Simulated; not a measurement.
# Pd4Pb2Tm4, r2SCAN: a self-consistent calculation at fixed positions

Program: an electronic-structure code (development build), plane waves with its own PAW datasets. The cell is a known structure type with other elements put in, at an estimated volume. It was generated, and needn't be a real material.

## Input

Lengths are in Å, energies in eV and positions fractional. Keys for the starting density, mixing and convergence are left out.

```yaml
crystal:
  lattice:
    - [7.6846649, 0.0, 0.0]
    - [0.0, 7.6846649, 0.0]
    - [0.0, 0.0, 3.80188452]
  atoms:
    - { symbol: Pd, position: [0.3767, 0.8767, 0.0] }
    - { symbol: Pd, position: [0.1233, 0.3767, 0.0] }
    - { symbol: Pd, position: [0.6233, 0.1233, 0.0] }
    - { symbol: Pd, position: [0.8767, 0.6233, 0.0] }
    - { symbol: Pb, position: [0.0, 0.0, 0.0] }
    - { symbol: Pb, position: [0.5, 0.5, 0.0] }
    - { symbol: Tm, position: [0.1778, 0.6778, 0.5] }
    - { symbol: Tm, position: [0.3222, 0.1778, 0.5] }
    - { symbol: Tm, position: [0.8222, 0.3222, 0.5] }
    - { symbol: Tm, position: [0.6778, 0.8222, 0.5] }
kpoints:
  mp_grid: { grid: [3, 3, 5], shift: [0.5, 0.5, 0.5] }
magnetization:
  spin_polarized: false
scf:
  occupations: { method: fermi_dirac, width: 0.028 }
hamiltonian:
  pseudopotentials: { kind: paw }
  xc: r2scan
basis:
  ecutwfc: 500
```

## Result

- Free energy: -103480.0754 eV per cell, -10348.0075 eV per atom (its zero depends on the PAW datasets)
- Energy extrapolated to zero smearing: -103479.9692 eV per cell
- Valence electrons: 192
- k-points at the start of the run: 23 (the crystal's symmetry wasn't imposed)
- Spin: not polarised

Electrons near each atom are the smooth valence density's integral over a sphere (radii in Å: Pd 1.40, Pb 1.40, Tm 1.40). The spheres may overlap, only waves up to 11 Å⁻¹ are summed, and the values aren't ionic charges.

| Atom | Electrons |
|---|---|
| Pd 1 | 17.38 |
| Pd 2 | 17.38 |
| Pd 3 | 17.38 |
| Pd 4 | 17.38 |
| Pb 5 | 12.05 |
| Pb 6 | 12.05 |
| Tm 7 | 20.84 |
| Tm 8 | 20.84 |
| Tm 9 | 20.84 |
| Tm 10 | 20.84 |

Long-wave Fourier components of the smooth valence density, as its integral over the cell times exp(-iG·r), in electrons:

| h k l | d, Å | Re | Im |
|---|---|---|---|
| 1 1 0 | 5.434 | -24.8 | 0.00 |
| 1 -1 0 | 5.434 | -24.8 | 0.00 |
| 0 2 0 | 3.842 | -24.0 | 0.00 |
| 2 0 0 | 3.842 | -24.0 | 0.00 |
| 0 0 1 | 3.802 | 2.39 | -0.01 |
| 1 2 0 | 3.437 | -11.9 | 0.00 |
| 1 -2 0 | 3.437 | 11.9 | 0.00 |
| 2 1 0 | 3.437 | 11.9 | 0.00 |
| 2 -1 0 | 3.437 | -11.9 | 0.00 |
| 1 1 1 | 3.115 | 3.38 | 0.01 |
| 1 1 -1 | 3.115 | 3.38 | -0.01 |
| 1 -1 1 | 3.115 | 3.38 | 0.01 |
| 1 -1 -1 | 3.115 | 3.38 | -0.01 |
| 2 2 0 | 2.717 | 36.0 | 0.00 |

This state isn't known to be the ground state.
